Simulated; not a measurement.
# TiTl2Cl6, a composed functional: a self-consistent calculation at fixed positions

Program: an electronic-structure code (development build), plane waves with its own PAW datasets. The cell is a known structure type with other elements put in, at an estimated volume. It was generated, and needn't be a real material.

## Input

Lengths are in Å, energies in eV and positions fractional. Keys for the starting density, mixing and convergence are left out.

```yaml
crystal:
  lattice:
    - [0.0, 4.93272099, 4.93272099]
    - [4.93272099, 0.0, 4.93272099]
    - [4.93272099, 4.93272099, 0.0]
  atoms:
    - { symbol: Ti, position: [0.0, 0.0, 0.0] }
    - { symbol: Tl, position: [0.25, 0.25, 0.25] }
    - { symbol: Tl, position: [0.75, 0.75, 0.75] }
    - { symbol: Cl, position: [0.76, 0.24, 0.24] }
    - { symbol: Cl, position: [0.24, 0.76, 0.24] }
    - { symbol: Cl, position: [0.24, 0.76, 0.76] }
    - { symbol: Cl, position: [0.76, 0.24, 0.76] }
    - { symbol: Cl, position: [0.24, 0.24, 0.76] }
    - { symbol: Cl, position: [0.76, 0.76, 0.24] }
kpoints:
  mp_grid: { grid: [3, 3, 3], shift: [0.0, 0.0, 0.0] }
magnetization:
  spin_polarized: false
scf:
  occupations: { method: tetrahedron }
  lower_state_search: "off"
hamiltonian:
  pseudopotentials: { kind: paw }
  xc: { exchange: r2scan, correlation: pbe }
basis:
  ecutwfc: 500
```

## Result

- Free energy: -31933.9942 eV per cell, -3548.2216 eV per atom (its zero depends on the PAW datasets)
- Valence electrons: 80
- k-points at the start of the run: 4
- Spin: not polarised

Electrons near each atom are the smooth valence density's integral over a sphere (radii in Å: Ti 1.40, Tl 1.40, Cl 1.28). The spheres may overlap, only waves up to 11 Å⁻¹ are summed, and the values aren't ionic charges.

| Atom | Electrons |
|---|---|
| Ti 1 | 10.90 |
| Tl 2 | 11.07 |
| Tl 3 | 11.07 |
| Cl 4 | 6.24 |
| Cl 5 | 6.24 |
| Cl 6 | 6.24 |
| Cl 7 | 6.24 |
| Cl 8 | 6.24 |
| Cl 9 | 6.24 |

Long-wave Fourier components of the smooth valence density, as its integral over the cell times exp(-iG·r), in electrons:

| h k l | d, Å | Re | Im |
|---|---|---|---|
| 0 0 1 | 5.696 | 12.1 | 0.00 |
| 0 1 0 | 5.696 | 12.1 | 0.00 |
| 1 0 0 | 5.696 | 12.1 | 0.00 |
| 1 1 1 | 5.696 | 12.1 | 0.00 |
| 0 1 1 | 4.933 | 0.68 | 0.00 |
| 1 0 1 | 4.933 | 0.68 | 0.00 |
| 1 1 0 | 4.933 | 0.68 | 0.00 |
| 0 1 -1 | 3.488 | 15.4 | 0.00 |
| 1 0 -1 | 3.488 | 15.4 | 0.00 |
| 1 1 2 | 3.488 | 15.4 | 0.00 |
| 1 2 1 | 3.488 | 15.4 | 0.00 |
| 1 -1 0 | 3.488 | 15.4 | 0.00 |
| 2 1 1 | 3.488 | 15.4 | 0.00 |
| 0 1 2 | 2.974 | 6.56 | 0.00 |

This state isn't known to be the ground state.
